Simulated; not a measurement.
# Zr2I8, a composed functional: a self-consistent calculation at fixed positions

Program: an electronic-structure code (development build), plane waves with its own PAW datasets. The cell is a known structure type with other elements put in, at an estimated volume. It was generated, and needn't be a real material.

## Input

Lengths are in Å, energies in eV and positions fractional. Keys for the starting density, mixing and convergence are left out.

```yaml
crystal:
  lattice:
    - [6.810448, 4.131032, 0.0]
    - [6.810448, -4.131032, 0.0]
    - [0.069026, 0.0, -7.32358]
  atoms:
    - { symbol: Zr, position: [0.152, 0.848, 0.75] }
    - { symbol: Zr, position: [0.848, 0.152, 0.25] }
    - { symbol: I, position: [0.241, 0.005, 0.086] }
    - { symbol: I, position: [0.995, 0.759, 0.414] }
    - { symbol: I, position: [0.759, 0.995, 0.914] }
    - { symbol: I, position: [0.005, 0.241, 0.586] }
    - { symbol: I, position: [0.248, 0.484, 0.9] }
    - { symbol: I, position: [0.516, 0.752, 0.6] }
    - { symbol: I, position: [0.752, 0.516, 0.1] }
    - { symbol: I, position: [0.484, 0.248, 0.4] }
kpoints:
  mp_grid: { grid: [2, 2, 2], shift: [0, 0, 0] }
magnetization:
  spin_polarized: false
scf:
  occupations: { method: fermi_dirac, width: 0.0421 }
hamiltonian:
  pseudopotentials: { kind: paw }
  xc:
    exchange: pbe
    correlation: pbe
    exx: [{ coeff: 0.299, omega: 0.893 }, { coeff: 0.103 }]
basis:
  ecutwfc: 420
```

## Result

The hybrid ran on the mesh above. Its free energy and density were then corrected to a 3×3×3 mesh, by adding the change that a PBE run showed between the two meshes.

- Free energy: -68523.6959 eV per cell, -6852.3696 eV per atom (its zero depends on the PAW datasets)
- Valence electrons: 160
- k-points at the start of the run: 6
- Spin: not polarised

Electrons near each atom are the smooth valence density's integral over a sphere (radii in Å: Zr 1.40, I 1.40). The spheres may overlap, only waves up to 11 Å⁻¹ are summed, and the values aren't ionic charges.

| Atom | Electrons |
|---|---|
| Zr 1 | 9.65 |
| Zr 2 | 9.65 |
| I 3 | 15.09 |
| I 4 | 15.09 |
| I 5 | 15.09 |
| I 6 | 15.09 |
| I 7 | 15.08 |
| I 8 | 15.08 |
| I 9 | 15.08 |
| I 10 | 15.08 |

Long-wave Fourier components of the smooth valence density, as the integral over the cell of the density times exp(-iG·r), in electrons:

| h k l | d, Å | Re | Im |
|---|---|---|---|
| 0 1 0 | 7.064 | 13.7 | 0.00 |
| 1 0 0 | 7.064 | 13.7 | 0.00 |
| 1 1 0 | 6.810 | 14.7 | 0.00 |
| 0 1 1 | 5.097 | -15.6 | 0.00 |
| 1 0 1 | 5.097 | 15.6 | 0.00 |
| 0 1 -1 | 5.072 | 14.8 | 0.00 |
| 1 0 -1 | 5.072 | -14.8 | 0.00 |
| 1 -1 0 | 4.131 | 3.61 | 0.00 |
| 1 2 0 | 3.979 | 13.5 | 0.00 |
| 2 1 0 | 3.979 | 13.5 | 0.00 |
| 0 0 2 | 3.662 | 22.6 | 0.00 |
| 1 -1 1 | 3.598 | -38.0 | 0.00 |
| 1 -1 -1 | 3.598 | 38.0 | 0.00 |
| 0 2 0 | 3.532 | -4.81 | 0.00 |

This state isn't known to be the ground state.
